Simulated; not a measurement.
# PaO2, r2SCAN: a self-consistent calculation at fixed positions

Program: an electronic-structure code (development build), plane waves with its own PAW datasets. The cell is a known structure type with other elements put in, at an estimated volume. It was generated, and needn't be a real material.

## Input

Lengths are in Å, energies in eV and positions fractional. Keys for the starting density, mixing and convergence are left out.

```yaml
crystal:
  lattice:
    - [0.0, 2.793051, 2.793051]
    - [2.793051, 0.0, 2.793051]
    - [2.793051, 2.793051, 0.0]
  atoms:
    - { symbol: Pa, position: [0.0, 0.0, 0.0] }
    - { symbol: O, position: [0.25, 0.25, 0.25] }
    - { symbol: O, position: [0.75, 0.75, 0.75] }
kpoints:
  mp_grid: { grid: [6, 6, 6], shift: [0.0, 0.0, 0.0] }
magnetization:
  spin_polarized: false
scf:
  occupations: { method: methfessel_paxton, width: 0.1674 }
  lower_state_search: "off"
hamiltonian:
  pseudopotentials: { kind: paw }
  xc: r2scan
basis:
  ecutwfc: 500
```

## Result

- Free energy: -14800.8642 eV per cell, -4933.6214 eV per atom (its zero depends on the PAW datasets)
- Energy extrapolated to zero smearing: -14800.8642 eV per cell
- Valence electrons: 25
- k-points at the start of the run: 16
- Spin: not polarised

Electrons near each atom are the smooth valence density's integral over a sphere (radii in Å: Pa 1.40, O 0.95). The spheres may overlap, only waves up to 11 Å⁻¹ are summed, and the values aren't ionic charges.

| Atom | Electrons |
|---|---|
| Pa 1 | 9.63 |
| O 2 | 5.74 |
| O 3 | 5.74 |

Long-wave Fourier components of the smooth valence density, as its integral over the cell times exp(-iG·r), in electrons:

| h k l | d, Å | Re | Im |
|---|---|---|---|
| 0 0 1 | 3.225 | 5.31 | 0.00 |
| 0 1 0 | 3.225 | 5.31 | 0.00 |
| 1 0 0 | 3.225 | 5.31 | 0.00 |
| 1 1 1 | 3.225 | 5.31 | 0.00 |
| 0 1 1 | 2.793 | -4.51 | 0.00 |
| 1 0 1 | 2.793 | -4.51 | 0.00 |
| 1 1 0 | 2.793 | -4.51 | 0.00 |
| 0 1 -1 | 1.975 | 7.61 | 0.00 |
| 1 0 -1 | 1.975 | 7.61 | 0.00 |
| 1 1 2 | 1.975 | 7.61 | 0.00 |
| 1 2 1 | 1.975 | 7.61 | 0.00 |
| 1 -1 0 | 1.975 | 7.61 | 0.00 |
| 2 1 1 | 1.975 | 7.61 | 0.00 |
| 0 1 2 | 1.684 | 0.73 | 0.00 |

This state isn't known to be the ground state.
